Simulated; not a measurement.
# TiRb2Br6, r2SCAN: a self-consistent calculation at fixed positions

Program: an electronic-structure code (development build), plane waves with its own PAW datasets. The cell is disordered. It was generated, and needn't be a real material.

## Input

Lengths are in Å, energies in eV and positions fractional. Keys for the starting density, mixing and convergence are left out.

```yaml
crystal:
  lattice:
    - [7.232945, 0.121236, -1.2755]
    - [1.616167, 6.615331, -0.283058]
    - [-1.027443, -0.209838, 7.128411]
  atoms:
    - { symbol: Ti, position: [0.316925, 0.957683, 0.030873] }
    - { symbol: Rb, position: [0.242468, 0.748383, 0.46763] }
    - { symbol: Rb, position: [0.733143, 0.015892, 0.625772] }
    - { symbol: Br, position: [0.480136, 0.33862, 0.22826] }
    - { symbol: Br, position: [0.812045, 0.658937, 0.98647] }
    - { symbol: Br, position: [0.185887, 0.250499, 0.67367] }
    - { symbol: Br, position: [0.8217, 0.068863, 0.142448] }
    - { symbol: Br, position: [0.788897, 0.491298, 0.521072] }
    - { symbol: Br, position: [0.511137, 0.434964, 0.871174] }
kpoints:
  mp_grid: { grid: [3, 3, 3], shift: [0.5, 0.5, 0.5] }
magnetization:
  spin_polarized: false
scf:
  occupations: { method: fermi_dirac }
  lower_state_search: "off"
hamiltonian:
  pseudopotentials: { kind: paw }
  xc: r2scan
basis:
  ecutwfc: 500
```

## Result

- Free energy: -25819.5357 eV per cell, -2868.8373 eV per atom (its zero depends on the PAW datasets)
- Energy extrapolated to zero smearing: -25819.3724 eV per cell
- Valence electrons: 72
- k-points at the start of the run: 14
- Spin: not polarised

Electrons near each atom are the smooth valence density's integral over a sphere (radii in Å: Ti 1.40, Rb 1.40, Br 1.40). The spheres may overlap, only waves up to 11 Å⁻¹ are summed, and the values aren't ionic charges.

| Atom | Electrons |
|---|---|
| Ti 1 | 10.23 |
| Rb 2 | 7.45 |
| Rb 3 | 7.45 |
| Br 4 | 6.04 |
| Br 5 | 5.93 |
| Br 6 | 5.98 |
| Br 7 | 6.00 |
| Br 8 | 6.04 |
| Br 9 | 5.99 |

Long-wave Fourier components of the smooth valence density, as its integral over the cell times exp(-iG·r), in electrons:

| h k l | d, Å | Re | Im |
|---|---|---|---|
| 0 0 1 | 6.842 | 3.60 | 2.07 |
| 1 0 0 | 6.777 | -7.78 | 1.54 |
| 0 1 0 | 6.585 | 4.70 | -2.01 |
| 1 0 -1 | 5.745 | -5.30 | -3.49 |
| 1 1 0 | 5.409 | 5.17 | -0.77 |
| 1 1 -1 | 4.903 | -5.79 | 2.33 |
| 0 1 -1 | 4.805 | 4.35 | 2.57 |
| 0 1 1 | 4.686 | 7.88 | -2.20 |
| 1 -1 0 | 4.246 | 0.09 | -8.75 |
| 1 0 1 | 4.227 | -7.63 | -0.43 |
| 1 -1 -1 | 3.919 | 9.93 | -13.9 |
| 1 1 1 | 3.793 | -1.77 | -11.0 |
| 1 0 -2 | 3.502 | -2.74 | 0.51 |
| 2 0 -1 | 3.476 | -0.79 | 14.0 |

This state isn't known to be the ground state.
